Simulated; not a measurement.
# O3La4V3N6, revPBE: a self-consistent calculation at fixed positions

Program: an electronic-structure code (development build), plane waves with its own PAW datasets. The cell is a stack of two films. It was generated, and needn't be a real material.

## Input

Lengths are in Å, energies in eV and positions fractional. Keys for the starting density, mixing and convergence are left out.

```yaml
crystal:
  lattice:
    - [4.090852, 0.008561, -0.051043]
    - [0.008561, 4.057006, -0.045258]
    - [-0.190709, -0.169097, 14.781876]
  atoms:
    - { symbol: O, position: [0.217921, 0.684853, 0.201225] }
    - { symbol: O, position: [0.717012, 0.696051, 0.065285] }
    - { symbol: O, position: [0.231842, 0.204779, 0.069162] }
    - { symbol: La, position: [0.730029, 0.175554, 0.195512] }
    - { symbol: V, position: [0.212127, 0.703746, 0.068067] }
    - { symbol: "N", position: [0.20491, 0.237979, 0.461881] }
    - { symbol: "N", position: [0.684798, 0.778081, 0.454552] }
    - { symbol: "N", position: [0.719227, 0.770153, 0.905397] }
    - { symbol: "N", position: [0.216584, 0.272497, 0.907069] }
    - { symbol: La, position: [0.198465, 0.775556, 0.340042] }
    - { symbol: V, position: [0.719701, 0.277901, 0.4742] }
    - { symbol: V, position: [0.195606, 0.766399, 0.889767] }
    - { symbol: "N", position: [0.694152, 0.268295, 0.613538] }
    - { symbol: "N", position: [0.180456, 0.784938, 0.760382] }
    - { symbol: La, position: [0.19641, 0.775815, 0.582506] }
    - { symbol: La, position: [0.719674, 0.270773, 0.780131] }
kpoints:
  mp_grid: { grid: [5, 5, 2], shift: [0.0, 0.5, 0.5] }
magnetization:
  spin_polarized: false
scf:
  occupations: { method: fermi_dirac }
  lower_state_search: "off"
hamiltonian:
  pseudopotentials: { kind: paw }
  xc: revpbe
basis:
  ecutwfc: 420
```

## Result

- Free energy: -37802.0587 eV per cell, -2362.6287 eV per atom (its zero depends on the PAW datasets)
- Energy extrapolated to zero smearing: -37801.8927 eV per cell
- Valence electrons: 131
- k-points at the start of the run: 25
- Spin: not polarised

Electrons near each atom are the smooth valence density's integral over a sphere (radii in Å: O 0.95, La 1.40, V 1.40, N 1.02). The spheres may overlap, only waves up to 11 Å⁻¹ are summed, and the values aren't ionic charges.

| Atom | Electrons |
|---|---|
| O 1 | 5.73 |
| O 2 | 5.57 |
| O 3 | 5.58 |
| La 4 | 8.18 |
| V 5 | 12.50 |
| N 6 | 4.80 |
| N 7 | 4.78 |
| N 8 | 4.64 |
| N 9 | 4.63 |
| La 10 | 8.51 |
| V 11 | 12.63 |
| V 12 | 12.87 |
| N 13 | 4.67 |
| N 14 | 4.71 |
| La 15 | 8.17 |
| La 16 | 8.20 |

Long-wave Fourier components of the smooth valence density, as its integral over the cell times exp(-iG·r), in electrons:

| h k l | d, Å | Re | Im |
|---|---|---|---|
| 0 0 1 | 14.776 | 7.48 | -1.81 |
| 0 0 2 | 7.388 | 17.4 | 2.17 |
| 0 0 3 | 4.925 | -22.0 | -7.33 |
| 1 0 0 | 4.090 | 6.32 | -13.8 |
| 0 1 0 | 4.056 | -0.56 | 14.5 |
| 1 0 -1 | 3.967 | 7.24 | -19.2 |
| 0 1 -1 | 3.934 | -4.33 | 18.2 |
| 1 0 1 | 3.916 | 2.37 | -17.9 |
| 0 1 1 | 3.889 | 0.01 | 19.8 |
| 0 0 4 | 3.694 | -4.87 | -2.57 |
| 1 0 -2 | 3.617 | -2.80 | -2.21 |
| 0 1 -2 | 3.590 | 0.15 | -3.60 |
| 1 0 2 | 3.540 | 0.01 | 1.85 |
| 0 1 2 | 3.522 | -5.84 | 2.18 |

This state isn't known to be the ground state.
